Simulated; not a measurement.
# Rh6Pr2B4, PBE: a self-consistent calculation at fixed positions

Program: an electronic-structure code (development build), plane waves with its own PAW datasets. The cell matches entry 1510809 of the Crystallography Open Database, at 1.027 times its volume per atom.

## Input

Lengths are in Å, energies in eV and positions fractional. Keys for the starting density, mixing and convergence are left out.

```yaml
crystal:
  lattice:
    - [11.02013068, 0.0, 0.0]
    - [-2.75503267, 4.77185179, 0.0]
    - [0.0, 0.0, 3.13289743]
  atoms:
    - { symbol: Rh, position: [0.25, 0.0, 0.5] }
    - { symbol: Rh, position: [0.75, 0.0, 0.5] }
    - { symbol: Rh, position: [0.25, 0.5, 0.5] }
    - { symbol: Rh, position: [0.75, 0.5, 0.5] }
    - { symbol: Rh, position: [0.0, 0.5, 0.5] }
    - { symbol: Rh, position: [0.5, 0.5, 0.5] }
    - { symbol: Pr, position: [0.0, 0.0, 0.0] }
    - { symbol: Pr, position: [0.5, 0.0, 0.0] }
    - { symbol: B, position: [0.16665, 0.6667, 0.0] }
    - { symbol: B, position: [0.66665, 0.6667, 0.0] }
    - { symbol: B, position: [0.3333, 0.3333, 0.0] }
    - { symbol: B, position: [0.8333, 0.3333, 0.0] }
kpoints:
  mp_grid: { grid: [2, 4, 6], shift: [0.5, 0.0, 0.0] }
magnetization:
  spin_polarized: true
scf:
  occupations: { method: fermi_dirac }
hamiltonian:
  pseudopotentials: { kind: paw }
  xc: pbe
basis:
  ecutwfc: 420
```

## Result

- Free energy: -52918.4308 eV per cell, -4409.8692 eV per atom (its zero depends on the PAW datasets)
- Energy extrapolated to zero smearing: -52918.2015 eV per cell
- Valence electrons: 140
- k-points at the start of the run: 16
- Spin: collinear
- Total spin moment of the cell: about 3.9 μB

Electrons near each atom are the smooth valence density's integral over a sphere (radii in Å: Rh 1.40, Pr 1.40, B 1.15). The spheres may overlap, only waves up to 11 Å⁻¹ are summed, and the values aren't ionic charges. The spin moments are the program's own, from other spheres that don't overlap.

| Atom | Electrons | Spin moment, μB |
|---|---|---|
| Rh 1 | 16.55 | -0.06 |
| Rh 2 | 16.55 | -0.06 |
| Rh 3 | 16.55 | -0.06 |
| Rh 4 | 16.55 | -0.06 |
| Rh 5 | 16.55 | -0.06 |
| Rh 6 | 16.55 | -0.06 |
| Pr 7 | 10.52 | 2.02 |
| Pr 8 | 10.52 | 2.02 |
| B 9 | 2.92 | -0.01 |
| B 10 | 2.92 | -0.01 |
| B 11 | 2.92 | -0.01 |
| B 12 | 2.92 | -0.01 |

Long-wave Fourier components of the smooth valence density, as the integral over the cell of the density times exp(-iG·r), in electrons:

| h k l | d, Å | Re | Im |
|---|---|---|---|
| 2 0 0 | 4.772 | -14.3 | 0.00 |
| 2 -1 0 | 4.772 | -14.4 | 0.00 |
| 0 1 0 | 4.772 | -14.3 | 0.00 |
| 0 0 1 | 3.133 | -48.8 | 0.00 |
| 4 -1 0 | 2.755 | -5.69 | 0.00 |
| 2 1 0 | 2.755 | -5.69 | 0.00 |
| 2 -2 0 | 2.755 | -5.71 | 0.00 |
| 2 0 1 | 2.619 | 25.7 | 0.00 |
| 2 0 -1 | 2.619 | 25.7 | 0.00 |
| 2 -1 1 | 2.619 | 25.7 | 0.00 |
| 2 -1 -1 | 2.619 | 25.7 | 0.00 |
| 0 1 1 | 2.619 | 25.7 | 0.00 |
| 0 1 -1 | 2.619 | 25.7 | 0.00 |
| 4 0 0 | 2.386 | 56.6 | 0.00 |

This state isn't known to be the ground state. An open f shell has many self-consistent states, and a run often ends in a higher one.
